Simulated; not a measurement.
# SrSnHSi, r2SCAN: a self-consistent calculation at fixed positions

Program: an electronic-structure code (development build), plane waves with its own PAW datasets. The cell is a known structure type with other elements put in, then strained and with its atoms displaced. It was generated, and needn't be a real material.

## Input

Lengths are in Å, energies in eV and positions fractional. Keys for the starting density, mixing and convergence are left out.

```yaml
crystal:
  lattice:
    - [4.342292, 0.051672, 0.059671]
    - [-2.126397, 3.754951, -0.03987]
    - [0.069099, -0.013417, 4.995265]
  atoms:
    - { symbol: Sr, position: [0.011908, 0.000696, 0.982642] }
    - { symbol: Sn, position: [0.353142, 0.623264, 0.470638] }
    - { symbol: H, position: [0.691579, 0.346782, 0.917871] }
    - { symbol: Si, position: [0.649787, 0.33305, 0.620909] }
kpoints:
  mp_grid: { grid: [5, 5, 4], shift: [0.0, 0.5, 0.0] }
magnetization:
  spin_polarized: false
scf:
  occupations: { method: cold, width: 0.0969 }
  lower_state_search: "off"
hamiltonian:
  pseudopotentials: { kind: paw }
  xc: r2scan
basis:
  ecutwfc: 500
```

## Result

- Free energy: -10249.0793 eV per cell, -2562.2698 eV per atom (its zero depends on the PAW datasets)
- Energy extrapolated to zero smearing: -10249.0789 eV per cell
- Valence electrons: 29
- k-points at the start of the run: 51
- Spin: not polarised

Electrons near each atom are the smooth valence density's integral over a sphere (radii in Å: Sr 1.40, Sn 1.40, H 0.66, Si 1.40). The spheres may overlap, only waves up to 11 Å⁻¹ are summed, and the values aren't ionic charges.

| Atom | Electrons |
|---|---|
| Sr 1 | 8.07 |
| Sn 2 | 12.49 |
| H 3 | 0.76 |
| Si 4 | 3.70 |

Long-wave Fourier components of the smooth valence density, as its integral over the cell times exp(-iG·r), in electrons:

| h k l | d, Å | Re | Im |
|---|---|---|---|
| 0 0 1 | 4.994 | -5.10 | 0.92 |
| 1 0 0 | 3.803 | -1.47 | -6.06 |
| 0 1 0 | 3.780 | -2.55 | 4.61 |
| 1 -1 0 | 3.726 | 3.41 | 6.94 |
| 1 0 1 | 3.057 | 7.69 | 6.93 |
| 1 -1 1 | 3.025 | 8.17 | -7.85 |
| 0 1 -1 | 3.022 | 8.42 | -6.51 |
| 0 1 1 | 3.006 | 12.4 | -4.41 |
| 1 0 -1 | 2.995 | 11.7 | 5.10 |
| 1 -1 -1 | 2.949 | 2.92 | -8.19 |
| 0 0 2 | 2.497 | 10.1 | 3.15 |
| 1 1 0 | 2.202 | 9.36 | 0.53 |
| 2 -1 0 | 2.170 | 8.49 | -3.36 |
| 1 -2 0 | 2.157 | 7.92 | -3.71 |

This state isn't known to be the ground state.
